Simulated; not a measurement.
# Ru3S2, a composed functional: a self-consistent calculation at fixed positions

Program: an electronic-structure code (development build), plane waves with its own PAW datasets. The cell is a known structure type with other elements put in, at an estimated volume. It was generated, and needn't be a real material.

## Input

Lengths are in Å, energies in eV and positions fractional. Keys for the starting density, mixing and convergence are left out.

```yaml
crystal:
  lattice:
    - [4.21332952, 0.0, 0.0]
    - [0.03978608, 4.21314396, 0.0]
    - [0.03978608, 0.039404, 4.21295741]
  atoms:
    - { symbol: Ru, position: [0.5, 0.2449, 0.7551] }
    - { symbol: Ru, position: [0.7551, 0.5, 0.2449] }
    - { symbol: Ru, position: [0.2449, 0.7551, 0.5] }
    - { symbol: S, position: [0.2521, 0.2521, 0.2521] }
    - { symbol: S, position: [0.7479, 0.7479, 0.7479] }
kpoints:
  mp_grid: { grid: [4, 4, 4], shift: [0.5, 0.5, 0.5] }
magnetization:
  spin_polarized: false
scf:
  occupations: { method: gaussian, width: 0.0126 }
  lower_state_search: "off"
hamiltonian:
  pseudopotentials: { kind: paw }
  xc:
    exchange: { pbe: { weight: 1.0, kappa: 0.924, mu: 0.2119 } }
    correlation: { pbe: { weight: 1.0, beta: 0.061 } }
basis:
  ecutwfc: 420
```

## Result

- Free energy: -19434.0716 eV per cell, -3886.8143 eV per atom (its zero depends on the PAW datasets)
- Energy extrapolated to zero smearing: -19434.0715 eV per cell
- Valence electrons: 60
- k-points at the start of the run: 10
- Spin: not polarised

Electrons near each atom are the smooth valence density's integral over a sphere (radii in Å: Ru 1.40, S 1.32). The spheres may overlap, only waves up to 11 Å⁻¹ are summed, and the values aren't ionic charges.

| Atom | Electrons |
|---|---|
| Ru 1 | 15.60 |
| Ru 2 | 15.60 |
| Ru 3 | 15.60 |
| S 4 | 5.92 |
| S 5 | 5.92 |

Long-wave Fourier components of the smooth valence density, as its integral over the cell times exp(-iG·r), in electrons:

| h k l | d, Å | Re | Im |
|---|---|---|---|
| 0 0 1 | 4.213 | -11.5 | 0.00 |
| 0 1 0 | 4.213 | -11.5 | 0.00 |
| 1 0 0 | 4.213 | -11.5 | 0.00 |
| 0 1 1 | 2.993 | 3.98 | 0.00 |
| 1 0 1 | 2.993 | 3.98 | 0.00 |
| 1 1 0 | 2.993 | 3.98 | 0.00 |
| 0 1 -1 | 2.965 | -5.16 | -19.6 |
| 1 0 -1 | 2.965 | -5.16 | 19.6 |
| 1 -1 0 | 2.965 | -5.16 | -19.6 |
| 1 1 1 | 2.455 | -23.3 | 0.00 |
| 1 1 -1 | 2.425 | 7.56 | 0.00 |
| 1 -1 1 | 2.425 | 7.56 | 0.00 |
| 1 -1 -1 | 2.425 | 7.56 | 0.00 |
| 0 0 2 | 2.107 | -8.36 | 0.00 |

This state isn't known to be the ground state.
